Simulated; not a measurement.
# Ba2Co2S4, r2SCAN: a self-consistent calculation at fixed positions

Program: an electronic-structure code (development build), plane waves with its own PAW datasets. The cell matches entry 1005016 of the Crystallography Open Database, at 1.014 times its volume per atom.

## Input

Lengths are in Å, energies in eV and positions fractional. Keys for the starting density, mixing and convergence are left out.

```yaml
crystal:
  lattice:
    - [3.23550138, 3.26126966, 0.0]
    - [3.23550138, -3.26126966, 0.0]
    - [0.0, 0.0, -8.98182778]
  atoms:
    - { symbol: Ba, position: [0.25, 0.75, 0.8019] }
    - { symbol: Ba, position: [0.75, 0.25, 0.1981] }
    - { symbol: Co, position: [0.25, 0.75, 0.4068] }
    - { symbol: Co, position: [0.75, 0.25, 0.5932] }
    - { symbol: S, position: [0.25, 0.75, 0.1504] }
    - { symbol: S, position: [0.75, 0.25, 0.8496] }
    - { symbol: S, position: [0.75, 0.75, 0.5] }
    - { symbol: S, position: [0.25, 0.25, 0.5] }
kpoints:
  mp_grid: { grid: [4, 4, 2], shift: [0.5, 0.5, 0.5] }
magnetization:
  spin_polarized: false
scf:
  occupations: { method: cold, width: 0.0153 }
  lower_state_search: "off"
hamiltonian:
  pseudopotentials: { kind: paw }
  xc: r2scan
basis:
  ecutwfc: 500
```

## Result

- Free energy: -25824.8560 eV per cell, -3228.1070 eV per atom (its zero depends on the PAW datasets)
- Energy extrapolated to zero smearing: -25824.8560 eV per cell
- Valence electrons: 78
- k-points at the start of the run: 6
- Spin: not polarised

Electrons near each atom are the smooth valence density's integral over a sphere (radii in Å: Ba 1.40, Co 1.39, S 1.32). The spheres may overlap, only waves up to 11 Å⁻¹ are summed, and the values aren't ionic charges.

| Atom | Electrons |
|---|---|
| Ba 1 | 7.33 |
| Ba 2 | 7.33 |
| Co 3 | 16.54 |
| Co 4 | 16.54 |
| S 5 | 5.36 |
| S 6 | 5.36 |
| S 7 | 5.35 |
| S 8 | 5.35 |

Long-wave Fourier components of the smooth valence density, as its integral over the cell times exp(-iG·r), in electrons:

| h k l | d, Å | Re | Im |
|---|---|---|---|
| 0 0 1 | 8.982 | -26.1 | 0.00 |
| 0 0 2 | 4.491 | 7.75 | 0.00 |
| 0 1 1 | 4.090 | 12.2 | 0.00 |
| 0 1 -1 | 4.090 | -12.2 | 0.00 |
| 1 0 1 | 4.090 | -12.2 | 0.00 |
| 1 0 -1 | 4.090 | 12.2 | 0.00 |
| 1 -1 0 | 3.261 | -34.1 | 0.00 |
| 1 1 0 | 3.236 | 33.9 | 0.00 |
| 0 1 2 | 3.211 | -22.8 | 0.00 |
| 0 1 -2 | 3.211 | 22.8 | 0.00 |
| 1 0 2 | 3.211 | 22.8 | 0.00 |
| 1 0 -2 | 3.211 | -22.8 | 0.00 |
| 1 -1 1 | 3.066 | 10.2 | 0.00 |
| 1 -1 -1 | 3.066 | 10.2 | 0.00 |

This state isn't known to be the ground state.
